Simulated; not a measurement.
# Cd4Se4, a composed functional: a self-consistent calculation at fixed positions

Program: an electronic-structure code (development build), plane waves with its own PAW datasets. The cell is strained, with displaced atoms. It was generated, and needn't be a real material.

## Input

Lengths are in Å, energies in eV and positions fractional. Keys for the starting density, mixing and convergence are left out.

```yaml
crystal:
  lattice:
    - [6.280189, 3.665706, -0.03369]
    - [-2.095679, 3.66966, 0.015972]
    - [-0.040524, 0.006702, 7.064644]
  atoms:
    - { symbol: Cd, position: [0.328094, 0.979503, 0.996102] }
    - { symbol: Cd, position: [0.825391, 0.485216, 0.999939] }
    - { symbol: Cd, position: [0.170511, 0.508249, 0.506784] }
    - { symbol: Cd, position: [0.671796, 0.995483, 0.51799] }
    - { symbol: Se, position: [0.331527, 0.016541, 0.364519] }
    - { symbol: Se, position: [0.826609, 0.4936, 0.371122] }
    - { symbol: Se, position: [0.165315, 0.523097, 0.867499] }
    - { symbol: Se, position: [0.662301, 0.994195, 0.871] }
kpoints:
  mp_grid: { grid: [3, 4, 3], shift: [0.5, 0.5, 0.5] }
magnetization:
  spin_polarized: false
scf:
  occupations: { method: fermi_dirac }
  lower_state_search: "off"
hamiltonian:
  pseudopotentials: { kind: paw }
  xc: { exchange: r2scan, correlation: pbesol }
basis:
  ecutwfc: 500
```

## Result

- Free energy: -55050.3272 eV per cell, -6881.2909 eV per atom (its zero depends on the PAW datasets)
- Energy extrapolated to zero smearing: -55050.3272 eV per cell
- Valence electrons: 144
- k-points at the start of the run: 18
- Spin: not polarised

Electrons near each atom are the smooth valence density's integral over a sphere (radii in Å: Cd 1.40, Se 1.40). The spheres may overlap, only waves up to 11 Å⁻¹ are summed, and the values aren't ionic charges.

| Atom | Electrons |
|---|---|
| Cd 1 | 18.80 |
| Cd 2 | 18.77 |
| Cd 3 | 18.77 |
| Cd 4 | 18.79 |
| Se 5 | 15.19 |
| Se 6 | 15.19 |
| Se 7 | 15.26 |
| Se 8 | 15.27 |

Long-wave Fourier components of the smooth valence density, as its integral over the cell times exp(-iG·r), in electrons:

| h k l | d, Å | Re | Im |
|---|---|---|---|
| 1 0 0 | 7.271 | -0.79 | 0.28 |
| 0 0 1 | 7.064 | 0.28 | 3.08 |
| 1 0 -1 | 5.090 | -0.03 | 0.08 |
| 1 0 1 | 5.044 | -1.24 | -0.60 |
| 0 1 0 | 4.226 | 0.02 | 2.34 |
| 1 1 0 | 3.669 | -48.7 | -0.93 |
| 1 -1 0 | 3.639 | -56.0 | -0.33 |
| 0 1 1 | 3.639 | -2.38 | 3.02 |
| 2 0 0 | 3.636 | -58.3 | -1.58 |
| 0 1 -1 | 3.614 | 3.75 | 0.98 |
| 0 0 2 | 3.532 | 54.8 | 44.2 |
| 1 1 1 | 3.258 | -27.8 | -24.6 |
| 1 1 -1 | 3.253 | 34.3 | -23.7 |
| 1 -1 -1 | 3.249 | 26.8 | -18.2 |

This state isn't known to be the ground state.
